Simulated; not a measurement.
# Sr2As2, a composed functional: a self-consistent calculation at fixed positions

Program: an electronic-structure code (development build), plane waves with its own PAW datasets. The cell is a known structure type with other elements put in, at an estimated volume. It was generated, and needn't be a real material.

## Input

Lengths are in Å, energies in eV and positions fractional. Keys for the starting density, mixing and convergence are left out.

```yaml
crystal:
  lattice:
    - [4.857371, 0.0, 0.0]
    - [2.428686, -5.790627, 0.0]
    - [0.0, 0.0, -4.336215]
  atoms:
    - { symbol: Sr, position: [0.132, 0.736, 0.75] }
    - { symbol: Sr, position: [0.868, 0.264, 0.25] }
    - { symbol: As, position: [0.422, 0.156, 0.75] }
    - { symbol: As, position: [0.578, 0.844, 0.25] }
kpoints:
  mp_grid: { grid: [4, 3, 4], shift: [0.0, 0.5, 0.0] }
magnetization:
  spin_polarized: false
scf:
  occupations: { method: fermi_dirac }
  lower_state_search: "off"
hamiltonian:
  pseudopotentials: { kind: paw }
  xc: { exchange: rpbe, correlation: lda }
basis:
  ecutwfc: 420
```

## Result

- Free energy: -16989.2350 eV per cell, -4247.3088 eV per atom (its zero depends on the PAW datasets)
- Energy extrapolated to zero smearing: -16989.1961 eV per cell
- Valence electrons: 50
- k-points at the start of the run: 21
- Spin: not polarised

Electrons near each atom are the smooth valence density's integral over a sphere (radii in Å: Sr 1.40, As 1.40). The spheres may overlap, only waves up to 11 Å⁻¹ are summed, and the values aren't ionic charges.

| Atom | Electrons |
|---|---|
| Sr 1 | 8.03 |
| Sr 2 | 8.03 |
| As 3 | 14.00 |
| As 4 | 14.00 |

Long-wave Fourier components of the smooth valence density, as the integral over the cell of the density times exp(-iG·r), in electrons:

| h k l | d, Å | Re | Im |
|---|---|---|---|
| 0 1 0 | 5.791 | 13.5 | 0.00 |
| 1 1 0 | 4.479 | -12.9 | 0.00 |
| 1 0 0 | 4.479 | -12.9 | 0.00 |
| 0 1 1 | 3.471 | 7.67 | 0.00 |
| 0 1 -1 | 3.471 | -7.67 | 0.00 |
| 1 1 1 | 3.115 | -16.9 | 0.00 |
| 1 1 -1 | 3.115 | 16.9 | 0.00 |
| 1 0 1 | 3.115 | 16.9 | 0.00 |
| 1 0 -1 | 3.115 | -16.9 | 0.00 |
| 1 2 0 | 3.022 | -9.31 | 0.00 |
| 1 -1 0 | 3.022 | -9.31 | 0.00 |
| 0 2 0 | 2.895 | -16.5 | 0.00 |
| 1 2 1 | 2.479 | -21.7 | 0.00 |
| 1 2 -1 | 2.479 | 21.7 | 0.00 |

This state isn't known to be the ground state.
